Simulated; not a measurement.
# Nd2Be2P2, r2SCAN: a self-consistent calculation at fixed positions

Program: an electronic-structure code (development build), plane waves with its own PAW datasets. The cell is a known structure type with other elements put in, then strained and with its atoms displaced. It was generated, and needn't be a real material.

## Input

Lengths are in Å, energies in eV and positions fractional. Keys for the starting density, mixing and convergence are left out.

```yaml
crystal:
  lattice:
    - [2.01827, 3.497192, -0.008314]
    - [-2.00401, 3.48896, -0.003274]
    - [-0.009169, -0.012174, 7.339386]
  atoms:
    - { symbol: Nd, position: [0.986807, 0.99537, 0.511067] }
    - { symbol: Nd, position: [0.993823, 0.987637, 0.003453] }
    - { symbol: Be, position: [0.680013, 0.665042, 0.741684] }
    - { symbol: Be, position: [0.325058, 0.321317, 0.246973] }
    - { symbol: P, position: [0.329854, 0.331038, 0.754447] }
    - { symbol: P, position: [0.647933, 0.639811, 0.249716] }
kpoints:
  mp_grid: { grid: [5, 5, 3], shift: [0.0, 0.0, 0.0] }
magnetization:
  spin_polarized: false
scf:
  occupations: { method: fermi_dirac, width: 0.0946 }
  lower_state_search: standard
hamiltonian:
  pseudopotentials: { kind: paw }
  xc: r2scan
basis:
  ecutwfc: 500
```

## Result

- Free energy: -16395.3265 eV per cell, -2732.5544 eV per atom (its zero depends on the PAW datasets)
- Energy extrapolated to zero smearing: -16395.0354 eV per cell
- Valence electrons: 42
- k-points at the start of the run: 38
- Spin: not polarised

Electrons near each atom are the smooth valence density's integral over a sphere (radii in Å: Nd 1.40, Be 1.31, P 1.39). The spheres may overlap, only waves up to 11 Å⁻¹ are summed, and the values aren't ionic charges.

| Atom | Electrons |
|---|---|
| Nd 1 | 11.64 |
| Nd 2 | 11.64 |
| Be 3 | 1.99 |
| Be 4 | 1.95 |
| P 5 | 4.73 |
| P 6 | 4.70 |

Long-wave Fourier components of the smooth valence density, as its integral over the cell times exp(-iG·r), in electrons:

| h k l | d, Å | Re | Im |
|---|---|---|---|
| 0 0 1 | 7.339 | 0.10 | 0.58 |
| 0 0 2 | 3.670 | 9.55 | -1.53 |
| 1 1 0 | 3.493 | 12.6 | 1.45 |
| 1 0 0 | 3.492 | 12.2 | 0.78 |
| 0 1 0 | 3.480 | 12.0 | 0.54 |
| 1 1 -1 | 3.158 | 2.67 | 0.40 |
| 1 0 -1 | 3.158 | -2.15 | -1.02 |
| 1 1 1 | 3.150 | -2.66 | -0.13 |
| 1 0 1 | 3.149 | 2.17 | 0.19 |
| 0 1 1 | 3.145 | 2.12 | 0.83 |
| 0 1 -1 | 3.144 | -2.15 | -0.36 |
| 1 0 -2 | 2.534 | 11.4 | 1.60 |
| 1 1 -2 | 2.534 | 11.2 | 2.20 |
| 1 1 2 | 2.526 | 11.1 | 0.38 |

This state isn't known to be the ground state.
